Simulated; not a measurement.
# Ge2O10Na2Nb2, r2SCAN: a self-consistent calculation at fixed positions

Program: an electronic-structure code (development build), plane waves with its own PAW datasets. The cell is a known structure type with other elements put in, then strained and with its atoms displaced. It was generated, and needn't be a real material.

## Input

Lengths are in Å, energies in eV and positions fractional. Keys for the starting density, mixing and convergence are left out.

```yaml
crystal:
  lattice:
    - [3.35801, 4.301642, 0.003111]
    - [3.449073, -4.371542, 0.143069]
    - [2.949532, 0.073642, -6.626718]
  atoms:
    - { symbol: Ge, position: [0.281373, 0.65656, 0.76706] }
    - { symbol: Ge, position: [0.698335, 0.323483, 0.241816] }
    - { symbol: O, position: [0.299927, 0.893628, 0.883991] }
    - { symbol: O, position: [0.109704, 0.714447, 0.607864] }
    - { symbol: O, position: [0.678578, 0.105197, 0.117908] }
    - { symbol: O, position: [0.894945, 0.291747, 0.397465] }
    - { symbol: Na, position: [0.319298, 0.657793, 0.260389] }
    - { symbol: Na, position: [0.660953, 0.338459, 0.760869] }
    - { symbol: O, position: [0.047826, 0.922849, 0.25533] }
    - { symbol: O, position: [0.946375, 0.050823, 0.772202] }
    - { symbol: Nb, position: [0.001084, 0.968317, 0.018381] }
    - { symbol: Nb, position: [0.027626, 0.007246, 0.487762] }
    - { symbol: O, position: [0.634821, 0.737968, 0.609012] }
    - { symbol: O, position: [0.227308, 0.349806, 0.923586] }
    - { symbol: O, position: [0.391921, 0.259032, 0.421844] }
    - { symbol: O, position: [0.761143, 0.603205, 0.087443] }
kpoints:
  mp_grid: { grid: [4, 4, 3], shift: [0.0, 0.0, 0.0] }
magnetization:
  spin_polarized: false
scf:
  occupations: { method: cold, width: 0.0695 }
  lower_state_search: "off"
hamiltonian:
  pseudopotentials: { kind: paw }
  xc: r2scan
basis:
  ecutwfc: 500
```

## Result

- Free energy: -26405.6280 eV per cell, -1650.3517 eV per atom (its zero depends on the PAW datasets)
- Energy extrapolated to zero smearing: -26405.6280 eV per cell
- Valence electrons: 132
- k-points at the start of the run: 26
- Spin: not polarised

Electrons near each atom are the smooth valence density's integral over a sphere (radii in Å: Ge 1.40, O 0.95, Na 1.40, Nb 1.40). The spheres may overlap, only waves up to 11 Å⁻¹ are summed, and the values aren't ionic charges.

| Atom | Electrons |
|---|---|
| Ge 1 | 15.07 |
| Ge 2 | 15.94 |
| O 3 | 5.92 |
| O 4 | 5.94 |
| O 5 | 5.88 |
| O 6 | 5.85 |
| Na 7 | 8.32 |
| Na 8 | 8.31 |
| O 9 | 6.02 |
| O 10 | 5.82 |
| Nb 11 | 12.59 |
| Nb 12 | 12.13 |
| O 13 | 5.73 |
| O 14 | 5.82 |
| O 15 | 5.84 |
| O 16 | 5.96 |

Long-wave Fourier components of the smooth valence density, as its integral over the cell times exp(-iG·r), in electrons:

| h k l | d, Å | Re | Im |
|---|---|---|---|
| 0 0 1 | 6.686 | 2.48 | -1.40 |
| 0 1 0 | 5.161 | 7.07 | 0.35 |
| 1 0 0 | 5.009 | 13.8 | -1.89 |
| 0 1 1 | 4.850 | -13.8 | -0.66 |
| 1 0 1 | 4.840 | 15.2 | 0.71 |
| 1 -1 0 | 4.334 | -0.50 | -5.86 |
| 1 -1 1 | 3.690 | -10.9 | 0.53 |
| 0 1 -1 | 3.597 | 15.8 | 2.26 |
| 1 -1 -1 | 3.586 | 7.80 | -1.53 |
| 1 0 -1 | 3.497 | -16.7 | 2.01 |
| 1 1 1 | 3.390 | -1.81 | -0.67 |
| 0 0 2 | 3.343 | -16.6 | 2.89 |
| 1 0 2 | 3.329 | 36.3 | -1.36 |
| 0 1 2 | 3.293 | 34.6 | -1.30 |

This state isn't known to be the ground state.
